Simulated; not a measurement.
# Re4Si4, PBE with spin-orbit coupling: a self-consistent calculation at fixed positions

Program: an electronic-structure code (development build), plane waves with its own PAW datasets. The cell matches entry 4124670 of the Crystallography Open Database, at 1.043 times its volume per atom.

## Input

Lengths are in Å, energies in eV and positions fractional. Keys for the starting density, mixing and convergence are left out.

```yaml
crystal:
  lattice:
    - [4.842857, 0.0, 0.0]
    - [0.0, 4.842857, 0.0]
    - [0.0, 0.0, 4.842857]
  atoms:
    - { symbol: Re, position: [0.14, 0.14, 0.14], spin: 2, spin_axis: [0.0, 0.0, 1.0] }
    - { symbol: Re, position: [0.36, 0.86, 0.64], spin: 2, spin_axis: [0.0, 0.0, 1.0] }
    - { symbol: Re, position: [0.64, 0.36, 0.86], spin: 2, spin_axis: [0.0, 0.0, 1.0] }
    - { symbol: Re, position: [0.86, 0.64, 0.36], spin: 2, spin_axis: [0.0, 0.0, 1.0] }
    - { symbol: Si, position: [0.84, 0.84, 0.84] }
    - { symbol: Si, position: [0.66, 0.16, 0.34] }
    - { symbol: Si, position: [0.34, 0.66, 0.16] }
    - { symbol: Si, position: [0.16, 0.34, 0.66] }
kpoints:
  mp_grid: { grid: [4, 4, 4], shift: [0.5, 0.5, 0.5] }
magnetization:
  noncollinear: true
  spin_orbit: true
scf:
  occupations: { method: fermi_dirac, width: 0.0245 }
hamiltonian:
  pseudopotentials: { kind: paw_fr }
  xc: pbe
basis:
  ecutwfc: 420
```

## Result

- Free energy: -46124.9872 eV per cell, -5765.6234 eV per atom (its zero depends on the PAW datasets)
- Energy extrapolated to zero smearing: -46124.9820 eV per cell
- Valence electrons: 76
- k-points at the start of the run: 16
- Spin: spinor wavefunctions, with every site's spin moment under 0.01 μB

Electrons near each atom are the smooth valence density's integral over a sphere (radii in Å: Re 1.40, Si 1.40). The spheres may overlap, only waves up to 11 Å⁻¹ are summed, and the values aren't ionic charges.

| Atom | Electrons |
|---|---|
| Re 1 | 13.87 |
| Re 2 | 13.87 |
| Re 3 | 13.87 |
| Re 4 | 13.87 |
| Si 5 | 3.87 |
| Si 6 | 3.87 |
| Si 7 | 3.87 |
| Si 8 | 3.87 |

Long-wave Fourier components of the smooth valence density, as its integral over the cell times exp(-iG·r), in electrons:

| h k l | d, Å | Re | Im |
|---|---|---|---|
| 0 1 1 | 3.424 | 0.00 | -15.8 |
| 0 1 -1 | 3.424 | 0.00 | -15.8 |
| 1 0 1 | 3.424 | 0.00 | -15.8 |
| 1 0 -1 | 3.424 | 0.00 | 15.8 |
| 1 1 0 | 3.424 | 0.00 | -15.8 |
| 1 -1 0 | 3.424 | 0.00 | -15.8 |
| 1 1 1 | 2.796 | 8.41 | 11.8 |
| 1 1 -1 | 2.796 | 8.41 | -11.8 |
| 1 -1 1 | 2.796 | 8.41 | -11.8 |
| 1 -1 -1 | 2.796 | 8.41 | 11.8 |
| 0 0 2 | 2.421 | -5.40 | 0.00 |
| 0 2 0 | 2.421 | -5.40 | 0.00 |
| 2 0 0 | 2.421 | -5.40 | 0.00 |
| 0 1 2 | 2.166 | 0.00 | -12.7 |

This state isn't known to be the ground state.
